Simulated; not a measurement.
# YN, r2SCAN: a self-consistent calculation at fixed positions

Program: an electronic-structure code (development build), plane waves with its own PAW datasets. The cell is strained, with displaced atoms. It was generated, and needn't be a real material.

## Input

Lengths are in Å, energies in eV and positions fractional. Keys for the starting density, mixing and convergence are left out.

```yaml
crystal:
  lattice:
    - [0.015031, 2.578275, 2.46361]
    - [2.41577, 0.136788, 2.341853]
    - [2.534295, 2.575043, 0.018263]
  atoms:
    - { symbol: "Y", position: [0.977617, 0.941341, 0.014451] }
    - { symbol: "N", position: [0.484297, 0.483224, 0.474397] }
kpoints:
  mp_grid: { grid: [6, 7, 6], shift: [0.5, 0.5, 0.0] }
magnetization:
  spin_polarized: false
scf:
  occupations: { method: fermi_dirac }
  lower_state_search: "off"
hamiltonian:
  pseudopotentials: { kind: paw }
  xc: r2scan
basis:
  ecutwfc: 500
```

## Result

- Free energy: -4248.3369 eV per cell, -2124.1684 eV per atom (its zero depends on the PAW datasets)
- Energy extrapolated to zero smearing: -4248.3368 eV per cell
- Valence electrons: 16
- k-points at the start of the run: 126
- Spin: not polarised

Electrons near each atom are the smooth valence density's integral over a sphere (radii in Å: Y 1.40, N 1.02). The spheres may overlap, only waves up to 11 Å⁻¹ are summed, and the values aren't ionic charges.

| Atom | Electrons |
|---|---|
| Y 1 | 9.02 |
| N 2 | 4.87 |

Long-wave Fourier components of the smooth valence density, as its integral over the cell times exp(-iG·r), in electrons:

| h k l | d, Å | Re | Im |
|---|---|---|---|
| 1 1 1 | 2.895 | 1.40 | 0.82 |
| 1 0 0 | 2.878 | 1.56 | 0.37 |
| 0 0 1 | 2.868 | 1.61 | -1.01 |
| 0 1 0 | 2.690 | 1.16 | 1.35 |
| 1 0 1 | 2.502 | 7.09 | 0.99 |
| 0 1 1 | 2.463 | 6.77 | 1.90 |
| 1 1 0 | 2.389 | 6.14 | 2.44 |
| 1 1 2 | 1.806 | 3.53 | 1.54 |
| 2 1 1 | 1.781 | 3.23 | 1.83 |
| 1 0 -1 | 1.755 | 3.52 | 0.37 |
| 1 -1 0 | 1.708 | 3.30 | -0.45 |
| 0 1 -1 | 1.679 | 2.98 | 0.73 |
| 1 2 1 | 1.678 | 2.48 | 1.89 |
| 2 1 2 | 1.543 | 0.43 | 0.02 |

This state isn't known to be the ground state.
